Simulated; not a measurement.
# TiSe2Li, PBE: a self-consistent calculation at fixed positions

Program: an electronic-structure code (development build), plane waves with its own PAW datasets. The cell is a known structure type with other elements put in, at an estimated volume. It was generated, and needn't be a real material.

## Input

Lengths are in Å, energies in eV and positions fractional. Keys for the starting density, mixing and convergence are left out.

```yaml
crystal:
  lattice:
    - [3.535744, 0.0, 0.0]
    - [-1.767872, 3.062046, 0.0]
    - [0.0, 0.0, 5.912689]
  atoms:
    - { symbol: Ti, position: [0.0, 0.0, 0.0] }
    - { symbol: Se, position: [0.3333, 0.6667, 0.25] }
    - { symbol: Se, position: [0.6667, 0.3333, 0.75] }
    - { symbol: Li, position: [0.0, 0.0, 0.5] }
kpoints:
  mp_grid: { grid: [6, 6, 3], shift: [0.0, 0.0, 0.0] }
magnetization:
  spin_polarized: false
scf:
  occupations: { method: fermi_dirac }
  lower_state_search: "off"
hamiltonian:
  pseudopotentials: { kind: paw }
  xc: pbe
basis:
  ecutwfc: 420
```

## Result

- Free energy: -13647.1245 eV per cell, -3411.7811 eV per atom (its zero depends on the PAW datasets)
- Energy extrapolated to zero smearing: -13647.0876 eV per cell
- Valence electrons: 47
- k-points at the start of the run: 34
- Spin: not polarised

Electrons near each atom are the smooth valence density's integral over a sphere (radii in Å: Ti 1.40, Se 1.40, Li 1.40). The spheres may overlap, only waves up to 11 Å⁻¹ are summed, and the values aren't ionic charges.

| Atom | Electrons |
|---|---|
| Ti 1 | 11.16 |
| Se 2 | 15.30 |
| Se 3 | 15.30 |
| Li 4 | 3.19 |

Long-wave Fourier components of the smooth valence density, as the integral over the cell of the density times exp(-iG·r), in electrons:

| h k l | d, Å | Re | Im |
|---|---|---|---|
| 0 0 1 | 5.913 | 7.75 | 0.00 |
| 0 1 0 | 3.062 | -1.75 | 0.00 |
| 1 0 0 | 3.062 | -1.75 | 0.00 |
| 1 -1 0 | 3.062 | -1.76 | 0.00 |
| 0 0 2 | 2.956 | -12.7 | 0.00 |
| 0 1 1 | 2.719 | 22.6 | 0.00 |
| 0 1 -1 | 2.719 | -12.7 | 0.00 |
| 1 0 1 | 2.719 | -12.7 | 0.00 |
| 1 0 -1 | 2.719 | 22.6 | 0.00 |
| 1 -1 1 | 2.719 | 22.6 | 0.00 |
| 1 -1 -1 | 2.719 | -12.7 | 0.00 |
| 0 1 2 | 2.127 | 15.0 | 0.00 |
| 0 1 -2 | 2.127 | 14.9 | 0.00 |
| 1 0 2 | 2.127 | 14.9 | 0.00 |

This state isn't known to be the ground state.
